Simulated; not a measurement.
# NaSnSbAs2, r2SCAN: a self-consistent calculation at fixed positions

Program: an electronic-structure code (development build), plane waves with its own PAW datasets. The cell is a crystal's, with a point defect. It was generated, and needn't be a real material.

## Input

Lengths are in Å, energies in eV and positions fractional. Keys for the starting density, mixing and convergence are left out.

```yaml
crystal:
  lattice:
    - [4.051143, 0.006513, -0.005498]
    - [-2.019931, 3.494061, 0.01021]
    - [-2.036309, 1.182285, 9.293037]
  atoms:
    - { symbol: Na, position: [0.059728, 0.995424, 0.00189] }
    - { symbol: Sn, position: [0.167482, 0.767437, 0.652984] }
    - { symbol: Sb, position: [0.792486, 0.281183, 0.367893] }
    - { symbol: As, position: [0.381618, 0.530285, 0.241215] }
    - { symbol: As, position: [0.661452, 0.433956, 0.737508] }
kpoints:
  mp_grid: { grid: [5, 5, 2], shift: [0.5, 0.5, 0.0] }
magnetization:
  spin_polarized: false
scf:
  occupations: { method: fermi_dirac, width: 0.0716 }
  lower_state_search: "off"
hamiltonian:
  pseudopotentials: { kind: paw }
  xc: r2scan
basis:
  ecutwfc: 500
```

## Result

- Free energy: -23752.8302 eV per cell, -4750.5660 eV per atom (its zero depends on the PAW datasets)
- Energy extrapolated to zero smearing: -23752.8162 eV per cell
- Valence electrons: 68
- k-points at the start of the run: 26
- Spin: not polarised

Electrons near each atom are the smooth valence density's integral over a sphere (radii in Å: Na 1.40, Sn 1.40, Sb 1.40, As 1.40). The spheres may overlap, only waves up to 11 Å⁻¹ are summed, and the values aren't ionic charges.

| Atom | Electrons |
|---|---|
| Na 1 | 8.17 |
| Sn 2 | 12.70 |
| Sb 3 | 13.18 |
| As 4 | 14.28 |
| As 5 | 14.69 |

Long-wave Fourier components of the smooth valence density, as its integral over the cell times exp(-iG·r), in electrons:

| h k l | d, Å | Re | Im |
|---|---|---|---|
| 0 0 1 | 9.288 | -8.73 | 0.24 |
| 0 0 2 | 4.644 | -21.8 | -2.06 |
| 1 0 0 | 3.483 | -0.38 | 0.98 |
| 1 -1 -1 | 3.475 | -7.14 | 5.07 |
| 0 1 0 | 3.468 | -14.8 | -2.77 |
| 1 0 -1 | 3.404 | 5.60 | -9.51 |
| 0 1 1 | 3.396 | -0.10 | 4.69 |
| 1 -1 0 | 3.392 | -2.61 | -9.30 |
| 1 0 1 | 3.135 | -1.20 | -1.59 |
| 1 -1 -2 | 3.134 | 7.70 | 4.63 |
| 0 1 -1 | 3.120 | 14.8 | -0.75 |
| 0 0 3 | 3.096 | 22.4 | -3.50 |
| 1 0 -2 | 2.971 | 31.7 | -2.60 |
| 0 1 2 | 2.968 | 41.0 | 0.18 |

This state isn't known to be the ground state.
